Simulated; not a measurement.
# MoSi2, a composed functional: a self-consistent calculation at fixed positions

Program: an electronic-structure code (development build), plane waves with its own PAW datasets. The cell matches entry 1010282 of the Crystallography Open Database, at 1.041 times its volume per atom.

## Input

Lengths are in Å, energies in eV and positions fractional. Keys for the starting density, mixing and convergence are left out.

```yaml
crystal:
  lattice:
    - [-1.62137746, 1.62137746, 3.98301508]
    - [1.62137746, -1.62137746, 3.98301508]
    - [1.62137746, 1.62137746, -3.98301508]
  atoms:
    - { symbol: Mo, position: [0.0, 0.0, 0.0] }
    - { symbol: Si, position: [0.333, 0.333, 0.0] }
    - { symbol: Si, position: [0.667, 0.667, 0.0] }
kpoints:
  mp_grid: { grid: [6, 6, 8], shift: [0.0, 0.0, 0.0] }
magnetization:
  spin_polarized: false
scf:
  occupations: { method: fermi_dirac, width: 0.0104 }
  lower_state_search: "off"
hamiltonian:
  pseudopotentials: { kind: paw }
  xc: { exchange: slater, correlation: pbe }
basis:
  ecutwfc: 420
```

## Result

- Free energy: -5987.9815 eV per cell, -1995.9938 eV per atom (its zero depends on the PAW datasets)
- Energy extrapolated to zero smearing: -5987.9815 eV per cell
- Valence electrons: 22
- k-points at the start of the run: 89
- Spin: not polarised

Electrons near each atom are the smooth valence density's integral over a sphere (radii in Å: Mo 1.40, Si 1.40). The spheres may overlap, only waves up to 11 Å⁻¹ are summed, and the values aren't ionic charges.

| Atom | Electrons |
|---|---|
| Mo 1 | 12.91 |
| Si 2 | 3.65 |
| Si 3 | 3.65 |

Long-wave Fourier components of the smooth valence density, as its integral over the cell times exp(-iG·r), in electrons:

| h k l | d, Å | Re | Im |
|---|---|---|---|
| 1 1 -1 | 3.983 | 7.89 | 0.00 |
| 0 1 0 | 3.003 | 6.69 | 0.00 |
| 0 1 -1 | 3.003 | 6.69 | 0.00 |
| 1 0 0 | 3.003 | 6.69 | 0.00 |
| 1 0 -1 | 3.003 | 6.69 | 0.00 |
| 0 0 1 | 2.293 | 5.98 | 0.00 |
| 1 -1 0 | 2.293 | 5.98 | 0.00 |
| 1 2 -2 | 2.054 | 4.55 | 0.00 |
| 2 1 -2 | 2.054 | 4.55 | 0.00 |
| 2 1 -1 | 2.054 | 4.55 | 0.00 |
| 1 2 -1 | 2.054 | 4.55 | 0.00 |
| 2 2 -2 | 1.992 | 4.11 | 0.00 |
| 1 1 -2 | 1.987 | 4.22 | 0.00 |
| 2 0 -1 | 1.987 | 4.22 | 0.00 |

This state isn't known to be the ground state.
